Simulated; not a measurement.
# Rb3Cl6Sc, a composed functional: a self-consistent calculation at fixed positions

Program: an electronic-structure code (development build), plane waves with its own PAW datasets. The cell is a slab in vacuum. It was generated, and needn't be a real material.

## Input

Lengths are in Å, energies in eV and positions fractional. Keys for the starting density, mixing and convergence are left out.

```yaml
crystal:
  lattice:
    - [7.678877, 0.0, 0.0]
    - [3.761625, -6.641558, 0.0]
    - [0.0, 0.0, 17.26222]
  atoms:
    - { symbol: Rb, position: [0.296459, 0.295298, 0.051686] }
    - { symbol: Rb, position: [0.959079, 0.965402, 0.229719] }
    - { symbol: Rb, position: [0.628731, 0.635274, 0.139213] }
    - { symbol: Cl, position: [0.457372, 0.979521, 0.242058] }
    - { symbol: Cl, position: [0.80153, 0.801976, 0.044995] }
    - { symbol: Cl, position: [0.803403, 0.269859, 0.042221] }
    - { symbol: Cl, position: [0.453422, 0.451776, 0.238388] }
    - { symbol: Cl, position: [0.000749, 0.4417, 0.2369] }
    - { symbol: Cl, position: [0.275569, 0.79789, 0.040976] }
    - { symbol: Sc, position: [0.306506, 0.292919, 0.320601] }
kpoints:
  mp_grid: { grid: [3, 3, 1], shift: [0.0, 0.0, 0.0] }
magnetization:
  spin_polarized: false
scf:
  occupations: { method: fermi_dirac }
  lower_state_search: "off"
hamiltonian:
  pseudopotentials: { kind: paw }
  xc: { exchange: { rpw86: 0.68, pbe: 0.32 }, correlation: lda }
basis:
  ecutwfc: 420
```

## Result

- Free energy: -18839.1688 eV per cell, -1883.9169 eV per atom (its zero depends on the PAW datasets)
- Energy extrapolated to zero smearing: -18838.9974 eV per cell
- Valence electrons: 80
- k-points at the start of the run: 5
- Spin: not polarised

Electrons near each atom are the smooth valence density's integral over a sphere (radii in Å: Rb 1.40, Cl 1.28, Sc 1.40). The spheres may overlap, only waves up to 11 Å⁻¹ are summed, and the values aren't ionic charges.

| Atom | Electrons |
|---|---|
| Rb 1 | 7.40 |
| Rb 2 | 7.40 |
| Rb 3 | 7.57 |
| Cl 4 | 6.22 |
| Cl 5 | 6.13 |
| Cl 6 | 6.11 |
| Cl 7 | 6.22 |
| Cl 8 | 6.21 |
| Cl 9 | 6.12 |
| Sc 10 | 9.42 |

Long-wave Fourier components of the smooth valence density, as its integral over the cell times exp(-iG·r), in electrons:

| h k l | d, Å | Re | Im |
|---|---|---|---|
| 0 0 1 | 17.262 | 32.2 | -53.6 |
| 0 0 2 | 8.631 | -11.3 | -19.8 |
| 1 0 0 | 6.682 | -6.07 | -6.12 |
| 0 1 0 | 6.642 | -4.79 | -6.22 |
| 1 1 0 | 6.614 | -7.86 | 2.33 |
| 1 0 1 | 6.231 | -6.02 | 11.3 |
| 1 0 -1 | 6.231 | 5.76 | 0.61 |
| 0 1 1 | 6.199 | -6.70 | 10.4 |
| 0 1 -1 | 6.199 | 5.54 | 1.86 |
| 1 1 1 | 6.176 | 5.86 | 3.09 |
| 1 1 -1 | 6.176 | 1.36 | -12.1 |
| 0 0 3 | 5.754 | 12.7 | 3.95 |
| 1 0 2 | 5.284 | 12.7 | 5.80 |
| 1 0 -2 | 5.284 | -7.29 | 4.58 |

This state isn't known to be the ground state.
